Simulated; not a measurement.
# Ca2Al4Ge4, a composed functional: a self-consistent calculation at fixed positions

Program: an electronic-structure code (development build), plane waves with its own PAW datasets. The cell is disordered. It was generated, and needn't be a real material.

## Input

Lengths are in Å, energies in eV and positions fractional. Keys for the starting density, mixing and convergence are left out.

```yaml
crystal:
  lattice:
    - [5.471658, 0.587101, 0.227118]
    - [-0.438572, 6.80001, -0.888622]
    - [-1.274389, -0.140364, 5.925804]
  atoms:
    - { symbol: Ca, position: [0.720591, 0.908763, 0.596142] }
    - { symbol: Ca, position: [0.815303, 0.308259, 0.00123] }
    - { symbol: Al, position: [0.072671, 0.461588, 0.476122] }
    - { symbol: Al, position: [0.080757, 0.781031, 0.993604] }
    - { symbol: Al, position: [0.261644, 0.1088, 0.256136] }
    - { symbol: Al, position: [0.447416, 0.610901, 0.789724] }
    - { symbol: Ge, position: [0.637357, 0.914979, 0.087145] }
    - { symbol: Ge, position: [0.626462, 0.331801, 0.503259] }
    - { symbol: Ge, position: [0.303892, 0.141284, 0.818884] }
    - { symbol: Ge, position: [0.459585, 0.60094, 0.231977] }
kpoints:
  mp_grid: { grid: [4, 3, 3], shift: [0.5, 0.0, 0.5] }
magnetization:
  spin_polarized: false
scf:
  occupations: { method: fermi_dirac }
  lower_state_search: "off"
hamiltonian:
  pseudopotentials: { kind: paw }
  xc:
    exchange: { pbe: { weight: 1.0, kappa: 1.135, mu: 0.2661 } }
    correlation: lyp
basis:
  ecutwfc: 420
```

## Result

- Free energy: -23139.6713 eV per cell, -2313.9671 eV per atom (its zero depends on the PAW datasets)
- Energy extrapolated to zero smearing: -23139.5801 eV per cell
- Valence electrons: 88
- k-points at the start of the run: 18
- Spin: not polarised

Electrons near each atom are the smooth valence density's integral over a sphere (radii in Å: Ca 1.40, Al 1.40, Ge 1.40). The spheres may overlap, only waves up to 11 Å⁻¹ are summed, and the values aren't ionic charges.

| Atom | Electrons |
|---|---|
| Ca 1 | 8.53 |
| Ca 2 | 8.54 |
| Al 3 | 1.93 |
| Al 4 | 2.01 |
| Al 5 | 2.04 |
| Al 6 | 2.12 |
| Ge 7 | 12.99 |
| Ge 8 | 12.96 |
| Ge 9 | 12.79 |
| Ge 10 | 12.92 |

Long-wave Fourier components of the smooth valence density, as its integral over the cell times exp(-iG·r), in electrons:

| h k l | d, Å | Re | Im |
|---|---|---|---|
| 0 1 0 | 6.807 | 4.97 | -8.75 |
| 0 0 1 | 5.922 | 6.76 | -2.97 |
| 1 0 0 | 5.426 | -29.5 | 14.4 |
| 0 1 -1 | 4.791 | -4.01 | -8.11 |
| 1 0 -1 | 4.383 | -3.95 | -14.2 |
| 1 1 0 | 4.272 | 0.21 | -1.43 |
| 1 -1 0 | 4.215 | 3.62 | 5.96 |
| 0 1 1 | 4.202 | 23.6 | 16.0 |
| 1 1 -1 | 3.882 | -9.76 | 4.61 |
| 1 0 1 | 3.703 | 8.55 | 4.26 |
| 1 -1 -1 | 3.516 | -20.5 | 9.75 |
| 0 2 0 | 3.404 | -1.22 | 6.77 |
| 1 -1 1 | 3.357 | 14.1 | 11.0 |
| 1 1 1 | 3.158 | -13.7 | -22.6 |

This state isn't known to be the ground state.
